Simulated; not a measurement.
# Os2LuB2, r2SCAN: a self-consistent calculation at fixed positions

Program: an electronic-structure code (development build), plane waves with its own PAW datasets. The cell is a known structure type with other elements put in, at an estimated volume. It was generated, and needn't be a real material.

## Input

Lengths are in Å, energies in eV and positions fractional. Keys for the starting density, mixing and convergence are left out.

```yaml
crystal:
  lattice:
    - [0.0, 3.786713, 0.0]
    - [3.786713, 0.0, 0.0]
    - [1.893356, 1.893356, -4.399801]
  atoms:
    - { symbol: Os, position: [0.75, 0.25, 0.5] }
    - { symbol: Os, position: [0.25, 0.75, 0.5] }
    - { symbol: Lu, position: [0.0, 0.0, 0.0] }
    - { symbol: B, position: [0.375, 0.375, 0.25] }
    - { symbol: B, position: [0.625, 0.625, 0.75] }
kpoints:
  mp_grid: { grid: [5, 5, 4], shift: [0.5, 0.5, 0.0] }
magnetization:
  spin_polarized: false
scf:
  occupations: { method: fermi_dirac }
  lower_state_search: "off"
hamiltonian:
  pseudopotentials: { kind: paw }
  xc: r2scan
basis:
  ecutwfc: 500
```

## Result

- Free energy: -37853.9217 eV per cell, -7570.7843 eV per atom (its zero depends on the PAW datasets)
- Energy extrapolated to zero smearing: -37853.8730 eV per cell
- Valence electrons: 63
- k-points at the start of the run: 33
- Spin: not polarised

Electrons near each atom are the smooth valence density's integral over a sphere (radii in Å: Os 1.40, Lu 1.40, B 1.15). The spheres may overlap, only waves up to 11 Å⁻¹ are summed, and the values aren't ionic charges.

| Atom | Electrons |
|---|---|
| Os 1 | 15.46 |
| Os 2 | 15.46 |
| Lu 3 | 23.10 |
| B 4 | 3.12 |
| B 5 | 3.12 |

Long-wave Fourier components of the smooth valence density, as its integral over the cell times exp(-iG·r), in electrons:

| h k l | d, Å | Re | Im |
|---|---|---|---|
| 0 0 1 | 4.400 | -3.86 | 0.00 |
| 0 1 0 | 3.478 | 16.2 | 0.00 |
| 1 0 0 | 3.478 | 16.2 | 0.00 |
| 0 1 1 | 3.478 | 16.2 | 0.00 |
| 1 0 1 | 3.478 | 16.2 | 0.00 |
| 1 -1 0 | 2.678 | 2.26 | 0.00 |
| 1 1 1 | 2.678 | 2.27 | 0.00 |
| 0 1 2 | 2.319 | 15.5 | 0.00 |
| 0 1 -1 | 2.319 | 15.5 | 0.00 |
| 1 0 2 | 2.319 | 15.5 | 0.00 |
| 1 0 -1 | 2.319 | 15.5 | 0.00 |
| 1 -1 1 | 2.287 | 27.0 | 0.00 |
| 1 -1 -1 | 2.287 | 27.0 | 0.00 |
| 1 1 0 | 2.287 | 27.0 | 0.00 |

This state isn't known to be the ground state.
